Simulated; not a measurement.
# YCl6LiCs2, r2SCAN: a self-consistent calculation at fixed positions

Program: an electronic-structure code (development build), plane waves with its own PAW datasets. The cell matches entry 4344486 of the Crystallography Open Database, at 1.041 times its volume per atom.

## Input

Lengths are in Å, energies in eV and positions fractional. Keys for the starting density, mixing and convergence are left out.

```yaml
crystal:
  lattice:
    - [0.0, 5.313404, 5.313404]
    - [5.313404, 0.0, 5.313404]
    - [5.313404, 5.313404, 0.0]
  atoms:
    - { symbol: "Y", position: [0.0, 0.0, 0.0] }
    - { symbol: Cl, position: [0.74954, 0.25046, 0.25046] }
    - { symbol: Cl, position: [0.25046, 0.74954, 0.25046] }
    - { symbol: Cl, position: [0.25046, 0.74954, 0.74954] }
    - { symbol: Cl, position: [0.74954, 0.25046, 0.74954] }
    - { symbol: Cl, position: [0.25046, 0.25046, 0.74954] }
    - { symbol: Cl, position: [0.74954, 0.74954, 0.25046] }
    - { symbol: Li, position: [0.5, 0.5, 0.5] }
    - { symbol: Cs, position: [0.25, 0.25, 0.25] }
    - { symbol: Cs, position: [0.75, 0.75, 0.75] }
kpoints:
  mp_grid: { grid: [3, 3, 3], shift: [0.0, 0.0, 0.0] }
magnetization:
  spin_polarized: false
scf:
  occupations: { method: fermi_dirac }
  lower_state_search: "off"
hamiltonian:
  pseudopotentials: { kind: paw }
  xc: r2scan
basis:
  ecutwfc: 500
```

## Result

- Free energy: -21962.4309 eV per cell, -2196.2431 eV per atom (its zero depends on the PAW datasets)
- Energy extrapolated to zero smearing: -21962.4309 eV per cell
- Valence electrons: 74
- k-points at the start of the run: 4
- Spin: not polarised

Electrons near each atom are the smooth valence density's integral over a sphere (radii in Å: Y 1.40, Cl 1.28, Li 1.40, Cs 1.40). The spheres may overlap, only waves up to 11 Å⁻¹ are summed, and the values aren't ionic charges.

| Atom | Electrons |
|---|---|
| Y 1 | 8.74 |
| Cl 2 | 6.25 |
| Cl 3 | 6.25 |
| Cl 4 | 6.25 |
| Cl 5 | 6.25 |
| Cl 6 | 6.25 |
| Cl 7 | 6.25 |
| Li 8 | 2.45 |
| Cs 9 | 6.67 |
| Cs 10 | 6.67 |

Long-wave Fourier components of the smooth valence density, as its integral over the cell times exp(-iG·r), in electrons:

| h k l | d, Å | Re | Im |
|---|---|---|---|
| 0 0 1 | 6.135 | 6.11 | 0.00 |
| 0 1 0 | 6.135 | 6.11 | 0.00 |
| 1 0 0 | 6.135 | 6.11 | 0.00 |
| 1 1 1 | 6.135 | 6.11 | 0.00 |
| 0 1 1 | 5.313 | 9.70 | 0.00 |
| 1 0 1 | 5.313 | 9.70 | 0.00 |
| 1 1 0 | 5.313 | 9.70 | 0.00 |
| 0 1 -1 | 3.757 | 7.76 | 0.00 |
| 1 0 -1 | 3.757 | 7.76 | 0.00 |
| 1 1 2 | 3.757 | 7.76 | 0.00 |
| 1 2 1 | 3.757 | 7.76 | 0.00 |
| 1 -1 0 | 3.757 | 7.76 | 0.00 |
| 2 1 1 | 3.757 | 7.76 | 0.00 |
| 1 1 -1 | 3.204 | 3.73 | 0.00 |

This state isn't known to be the ground state.
